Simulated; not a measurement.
# SmRh5, r2SCAN: a self-consistent calculation at fixed positions

Program: an electronic-structure code (development build), plane waves with its own PAW datasets. The cell is a known structure type with other elements put in, then strained and with its atoms displaced. It was generated, and needn't be a real material.

## Input

Lengths are in Å, energies in eV and positions fractional. Keys for the starting density, mixing and convergence are left out.

```yaml
crystal:
  lattice:
    - [5.316197, -0.170528, 0.021717]
    - [-2.80578, 4.642733, 0.054607]
    - [0.01817, 0.063248, 4.375541]
  atoms:
    - { symbol: Sm, position: [0.001406, 0.009692, 0.006111] }
    - { symbol: Rh, position: [0.333067, 0.68603, 0.001536] }
    - { symbol: Rh, position: [0.670398, 0.32949, 9.3e-05] }
    - { symbol: Rh, position: [0.493103, 0.998529, 0.50574] }
    - { symbol: Rh, position: [0.51083, 0.502191, 0.499575] }
    - { symbol: Rh, position: [0.989672, 0.494551, 0.501087] }
kpoints:
  mp_grid: { grid: [4, 4, 4], shift: [0.0, 0.0, 0.0] }
magnetization:
  spin_polarized: false
scf:
  occupations: { method: fermi_dirac }
  lower_state_search: standard
hamiltonian:
  pseudopotentials: { kind: paw }
  xc: r2scan
basis:
  ecutwfc: 500
```

## Result

- Free energy: -40330.9591 eV per cell, -6721.8265 eV per atom (its zero depends on the PAW datasets)
- Energy extrapolated to zero smearing: -40330.7720 eV per cell
- Valence electrons: 101
- k-points at the start of the run: 36
- Spin: not polarised

Electrons near each atom are the smooth valence density's integral over a sphere (radii in Å: Sm 1.40, Rh 1.40). The spheres may overlap, only waves up to 11 Å⁻¹ are summed, and the values aren't ionic charges.

| Atom | Electrons |
|---|---|
| Sm 1 | 13.62 |
| Rh 2 | 16.31 |
| Rh 3 | 16.35 |
| Rh 4 | 16.40 |
| Rh 5 | 16.27 |
| Rh 6 | 16.42 |

Long-wave Fourier components of the smooth valence density, as its integral over the cell times exp(-iG·r), in electrons:

| h k l | d, Å | Re | Im |
|---|---|---|---|
| 1 -1 0 | 4.719 | -17.9 | -1.64 |
| 0 1 0 | 4.549 | -14.0 | -0.29 |
| 1 0 0 | 4.461 | -15.3 | 1.26 |
| 0 0 1 | 4.374 | -1.94 | -0.04 |
| 1 -1 -1 | 3.219 | 7.39 | 2.14 |
| 0 1 1 | 3.200 | 10.6 | 0.11 |
| 1 -1 1 | 3.197 | 7.57 | 0.54 |
| 1 0 1 | 3.159 | 9.14 | -1.55 |
| 0 1 -1 | 3.108 | 10.2 | 0.00 |
| 1 0 -1 | 3.089 | 9.09 | -0.38 |
| 1 -2 0 | 2.710 | 17.0 | 2.67 |
| 2 -1 0 | 2.654 | 16.9 | 1.82 |
| 1 1 0 | 2.563 | 16.2 | -3.76 |
| 2 -2 0 | 2.360 | 25.7 | 0.39 |

This state isn't known to be the ground state.
